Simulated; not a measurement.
# Br4Os, r2SCAN0: a self-consistent calculation at fixed positions

Program: an electronic-structure code (development build), plane waves with its own PAW datasets. The cell is a known structure type with other elements put in, at an estimated volume. It was generated, and needn't be a real material.

## Input

Lengths are in Å, energies in eV and positions fractional. Keys for the starting density, mixing and convergence are left out.

```yaml
crystal:
  lattice:
    - [0.0, 6.715722, 0.0]
    - [6.433424, -3.357861, 0.0]
    - [3.302397, 0.0, -6.237138]
  atoms:
    - { symbol: Br, position: [0.34, 0.26, 0.07] }
    - { symbol: Br, position: [0.08, 0.74, 0.93] }
    - { symbol: Br, position: [0.9, 0.22, 0.69] }
    - { symbol: Br, position: [0.68, 0.78, 0.31] }
    - { symbol: Os, position: [0.0, 0.0, 0.0] }
kpoints:
  mp_grid: { grid: [2, 2, 2], shift: [0, 0, 0] }
magnetization:
  spin_polarized: false
scf:
  occupations: { method: fermi_dirac }
hamiltonian:
  pseudopotentials: { kind: paw }
  xc: r2scan0
basis:
  ecutwfc: 500
```

## Result

The hybrid ran on the mesh above. Its free energy and density were then corrected to a 3×3×3 mesh, by adding the change that an r2SCAN run showed between the two meshes.

- Free energy: -22562.5194 eV per cell, -4512.5039 eV per atom (its zero depends on the PAW datasets)
- Valence electrons: 44
- k-points at the start of the run: 6
- Spin: not polarised

Electrons near each atom are the smooth valence density's integral over a sphere (radii in Å: Br 1.40, Os 1.40). The spheres may overlap, only waves up to 11 Å⁻¹ are summed, and the values aren't ionic charges.

| Atom | Electrons |
|---|---|
| Br 1 | 6.07 |
| Br 2 | 6.07 |
| Br 3 | 6.06 |
| Br 4 | 6.06 |
| Os 5 | 14.59 |

Long-wave Fourier components of the smooth valence density, as its integral over the cell times exp(-iG·r), in electrons:

| h k l | d, Å | Re | Im |
|---|---|---|---|
| 0 0 1 | 6.237 | 19.7 | 0.00 |
| 1 0 0 | 5.783 | 17.3 | 0.91 |
| 1 -1 0 | 5.783 | 17.3 | 0.91 |
| 0 1 1 | 5.750 | 17.2 | 0.00 |
| 0 1 0 | 5.686 | 14.7 | 0.00 |
| 1 0 1 | 4.856 | 13.8 | 0.00 |
| 1 -1 -1 | 4.856 | 13.8 | 0.00 |
| 1 0 -1 | 3.812 | 10.9 | -14.0 |
| 1 -1 1 | 3.812 | 10.9 | -14.0 |
| 1 1 1 | 3.583 | 10.4 | 14.1 |
| 1 -2 -1 | 3.583 | 10.4 | 14.1 |
| 0 1 2 | 3.514 | -1.24 | 0.00 |
| 0 1 -1 | 3.470 | 5.73 | 0.00 |
| 2 -1 0 | 3.358 | -1.80 | 0.00 |

This state isn't known to be the ground state.
